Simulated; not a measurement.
# InFe2Na3O6, RPBE: a self-consistent calculation at fixed positions

Program: an electronic-structure code (development build), plane waves with its own PAW datasets. The cell is a known structure type with other elements put in, at an estimated volume. It was generated, and needn't be a real material.

## Input

Lengths are in Å, energies in eV and positions fractional. Keys for the starting density, mixing and convergence are left out.

```yaml
crystal:
  lattice:
    - [2.690836, 4.656613, 0.0]
    - [2.690836, -4.656613, 0.0]
    - [1.79937, 0.0, -5.428069]
  atoms:
    - { symbol: In, position: [0.0, 0.0, 0.0] }
    - { symbol: Fe, position: [0.6675, 0.3325, 0.0] }
    - { symbol: Fe, position: [0.3325, 0.6675, 0.0] }
    - { symbol: Na, position: [0.5, 0.5, 0.5] }
    - { symbol: Na, position: [0.8315, 0.1685, 0.5] }
    - { symbol: Na, position: [0.1685, 0.8315, 0.5] }
    - { symbol: O, position: [0.6185, 0.9303, 0.2103] }
    - { symbol: O, position: [0.0697, 0.3815, 0.7897] }
    - { symbol: O, position: [0.3815, 0.0697, 0.7897] }
    - { symbol: O, position: [0.9303, 0.6185, 0.2103] }
    - { symbol: O, position: [0.7499, 0.7499, 0.8031] }
    - { symbol: O, position: [0.2501, 0.2501, 0.1969] }
kpoints:
  mp_grid: { grid: [4, 4, 4], shift: [0.0, 0.0, 0.0] }
magnetization:
  spin_polarized: false
scf:
  occupations: { method: gaussian, width: 0.2831 }
  lower_state_search: "off"
hamiltonian:
  pseudopotentials: { kind: paw }
  xc: rpbe
basis:
  ecutwfc: 420
```

## Result

- Free energy: -22457.4550 eV per cell, -1871.4546 eV per atom (its zero depends on the PAW datasets)
- Energy extrapolated to zero smearing: -22457.2217 eV per cell
- Valence electrons: 108
- k-points at the start of the run: 24
- Spin: not polarised

Electrons near each atom are the smooth valence density's integral over a sphere (radii in Å: In 1.40, Fe 1.40, Na 1.40, O 0.95). The spheres may overlap, only waves up to 11 Å⁻¹ are summed, and the values aren't ionic charges.

| Atom | Electrons |
|---|---|
| In 1 | 12.46 |
| Fe 2 | 15.46 |
| Fe 3 | 15.46 |
| Na 4 | 8.47 |
| Na 5 | 8.46 |
| Na 6 | 8.46 |
| O 7 | 5.66 |
| O 8 | 5.66 |
| O 9 | 5.66 |
| O 10 | 5.66 |
| O 11 | 5.67 |
| O 12 | 5.67 |

Long-wave Fourier components of the smooth valence density, as its integral over the cell times exp(-iG·r), in electrons:

| h k l | d, Å | Re | Im |
|---|---|---|---|
| 0 0 1 | 5.428 | 24.1 | 0.00 |
| 1 -1 0 | 4.657 | -1.54 | 0.00 |
| 0 1 0 | 4.479 | -1.84 | 0.00 |
| 1 0 0 | 4.479 | -1.84 | 0.00 |
| 0 1 1 | 4.046 | -1.67 | 0.00 |
| 1 0 1 | 4.046 | -1.67 | 0.00 |
| 1 -1 1 | 3.534 | -2.24 | 0.00 |
| 1 -1 -1 | 3.534 | -2.24 | 0.00 |
| 0 1 -1 | 3.064 | -4.21 | 0.00 |
| 1 0 -1 | 3.064 | -4.21 | 0.00 |
| 0 0 2 | 2.714 | 26.0 | 0.00 |
| 0 1 2 | 2.671 | -5.71 | 0.00 |
| 1 0 2 | 2.671 | -5.71 | 0.00 |
| 1 1 1 | 2.655 | 7.14 | 0.00 |

This state isn't known to be the ground state.
